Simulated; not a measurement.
# Au4Y8, PBE: a self-consistent calculation at fixed positions

Program: an electronic-structure code (development build), plane waves with its own PAW datasets. The cell is disordered. It was generated, and needn't be a real material.

## Input

Lengths are in Å, energies in eV and positions fractional. Keys for the starting density, mixing and convergence are left out.

```yaml
crystal:
  lattice:
    - [5.929426, 0.118197, 2.51837]
    - [-1.558129, 6.611887, 0.007055]
    - [-1.146916, 1.164327, 8.582055]
  atoms:
    - { symbol: Au, position: [0.873995, 0.504909, 0.612911] }
    - { symbol: Au, position: [0.585195, 0.147129, 0.209374] }
    - { symbol: Au, position: [0.776937, 0.452834, 0.322374] }
    - { symbol: Au, position: [0.949718, 0.02914, 0.603449] }
    - { symbol: "Y", position: [0.040349, 0.127042, 0.029362] }
    - { symbol: "Y", position: [0.604358, 0.123272, 0.867374] }
    - { symbol: "Y", position: [0.160883, 0.820234, 0.310339] }
    - { symbol: "Y", position: [0.625247, 0.802096, 0.449623] }
    - { symbol: "Y", position: [0.212464, 0.348182, 0.298236] }
    - { symbol: "Y", position: [0.710001, 0.689808, 0.026651] }
    - { symbol: "Y", position: [0.326075, 0.333473, 0.645424] }
    - { symbol: "Y", position: [0.239185, 0.673592, 0.937266] }
kpoints:
  mp_grid: { grid: [3, 3, 3], shift: [0.0, 0.0, 0.5] }
magnetization:
  spin_polarized: false
scf:
  occupations: { method: fermi_dirac }
  lower_state_search: "off"
hamiltonian:
  pseudopotentials: { kind: paw }
  xc: pbe
basis:
  ecutwfc: 420
```

## Result

- Free energy: -83388.8681 eV per cell, -6949.0723 eV per atom (its zero depends on the PAW datasets)
- Energy extrapolated to zero smearing: -83388.6339 eV per cell
- Valence electrons: 164
- k-points at the start of the run: 14
- Spin: not polarised

Electrons near each atom are the smooth valence density's integral over a sphere (radii in Å: Au 1.40, Y 1.40). The spheres may overlap, only waves up to 11 Å⁻¹ are summed, and the values aren't ionic charges.

| Atom | Electrons |
|---|---|
| Au 1 | 17.76 |
| Au 2 | 17.92 |
| Au 3 | 17.89 |
| Au 4 | 17.79 |
| Y 5 | 8.93 |
| Y 6 | 8.88 |
| Y 7 | 8.89 |
| Y 8 | 8.80 |
| Y 9 | 8.90 |
| Y 10 | 8.84 |
| Y 11 | 8.84 |
| Y 12 | 8.85 |

Long-wave Fourier components of the smooth valence density, as its integral over the cell times exp(-iG·r), in electrons:

| h k l | d, Å | Re | Im |
|---|---|---|---|
| 0 0 1 | 8.208 | -17.8 | -16.9 |
| 0 1 0 | 6.496 | -3.99 | -16.0 |
| 1 0 0 | 6.018 | 12.6 | 27.4 |
| 1 0 1 | 5.769 | -12.7 | 2.61 |
| 0 1 1 | 5.761 | 7.61 | 4.85 |
| 1 -1 0 | 5.087 | -6.51 | -11.9 |
| 0 1 -1 | 4.615 | 16.5 | -1.46 |
| 1 -1 1 | 4.495 | -22.2 | 20.8 |
| 1 0 -1 | 4.270 | -22.3 | -25.6 |
| 1 -1 -1 | 4.171 | 4.65 | -7.93 |
| 1 1 1 | 4.152 | 1.33 | 14.7 |
| 0 0 2 | 4.104 | -5.11 | -10.8 |
| 1 0 2 | 4.010 | 20.9 | -16.4 |
| 1 1 0 | 3.954 | -2.49 | -1.48 |

This state isn't known to be the ground state.
